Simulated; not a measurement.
# Ba2CuBrO2, HSE06: a self-consistent calculation at fixed positions

Program: an electronic-structure code (development build), plane waves with its own PAW datasets. The cell is strained, with displaced atoms. It was generated, and needn't be a real material.

## Input

Lengths are in Å, energies in eV and positions fractional. Keys for the starting density, mixing and convergence are left out.

```yaml
crystal:
  lattice:
    - [4.195016, 0.055096, -0.005846]
    - [-2.049794, 3.678882, 0.012038]
    - [-2.094993, 1.232037, 9.77073]
  atoms:
    - { symbol: Ba, position: [0.750745, 0.257159, 0.246447] }
    - { symbol: Ba, position: [0.254986, 0.765745, 0.757234] }
    - { symbol: Cu, position: [0.50311, 0.49572, 0.501907], spin: 1.0 }
    - { symbol: Br, position: [0.999557, 0.001962, 0.997407] }
    - { symbol: O, position: [0.424682, 0.550073, 0.311566] }
    - { symbol: O, position: [0.560248, 0.446885, 0.679934] }
kpoints:
  mp_grid: { grid: [5, 5, 2], shift: [0, 0, 0] }
magnetization:
  spin_polarized: true
scf:
  occupations: { method: fermi_dirac }
hamiltonian:
  pseudopotentials: { kind: paw }
  xc: hse06
total_charge: 1
basis:
  ecutwfc: 420
```

## Result

- Free energy: -22465.6989 eV per cell, -3744.2831 eV per atom (its zero depends on the PAW datasets)
- Energy extrapolated to zero smearing: -22465.6983 eV per cell
- Valence electrons: 57
- k-points at the start of the run: 26
- Spin: collinear
- Total spin moment of the cell: about 1.0 μB

Electrons near each atom are the smooth valence density's integral over a sphere (radii in Å: Ba 1.40, Cu 1.40, Br 1.40, O 0.95). The spheres may overlap, only waves up to 11 Å⁻¹ are summed, and the values aren't ionic charges. The spin moments are the program's own, from other spheres that don't overlap.

| Atom | Electrons | Spin moment, μB |
|---|---|---|
| Ba 1 | 7.35 | 0.01 |
| Ba 2 | 7.33 | 0.01 |
| Cu 3 | 19.08 | 0.51 |
| Br 4 | 6.10 | 0.01 |
| O 5 | 5.63 | 0.23 |
| O 6 | 5.68 | 0.23 |

Long-wave Fourier components of the smooth valence density, as its integral over the cell times exp(-iG·r), in electrons:

| h k l | d, Å | Re | Im |
|---|---|---|---|
| 0 0 1 | 9.765 | -15.9 | 0.18 |
| 0 0 2 | 4.882 | 1.85 | -0.33 |
| 0 1 0 | 3.674 | -21.0 | -0.58 |
| 1 0 0 | 3.662 | -21.1 | -0.12 |
| 0 1 1 | 3.596 | 17.0 | 1.26 |
| 1 -1 -1 | 3.585 | -21.4 | 0.39 |
| 1 0 -1 | 3.579 | 17.7 | 0.04 |
| 1 -1 0 | 3.501 | 17.5 | -0.85 |
| 0 1 -1 | 3.300 | 27.4 | -0.02 |
| 1 0 1 | 3.296 | 26.4 | -0.64 |
| 0 0 3 | 3.255 | -3.23 | 1.48 |
| 1 -1 -2 | 3.244 | 26.2 | 0.20 |
| 0 1 2 | 3.139 | -8.45 | 0.33 |
| 1 0 -2 | 3.123 | -9.04 | -0.18 |

This state isn't known to be the ground state.
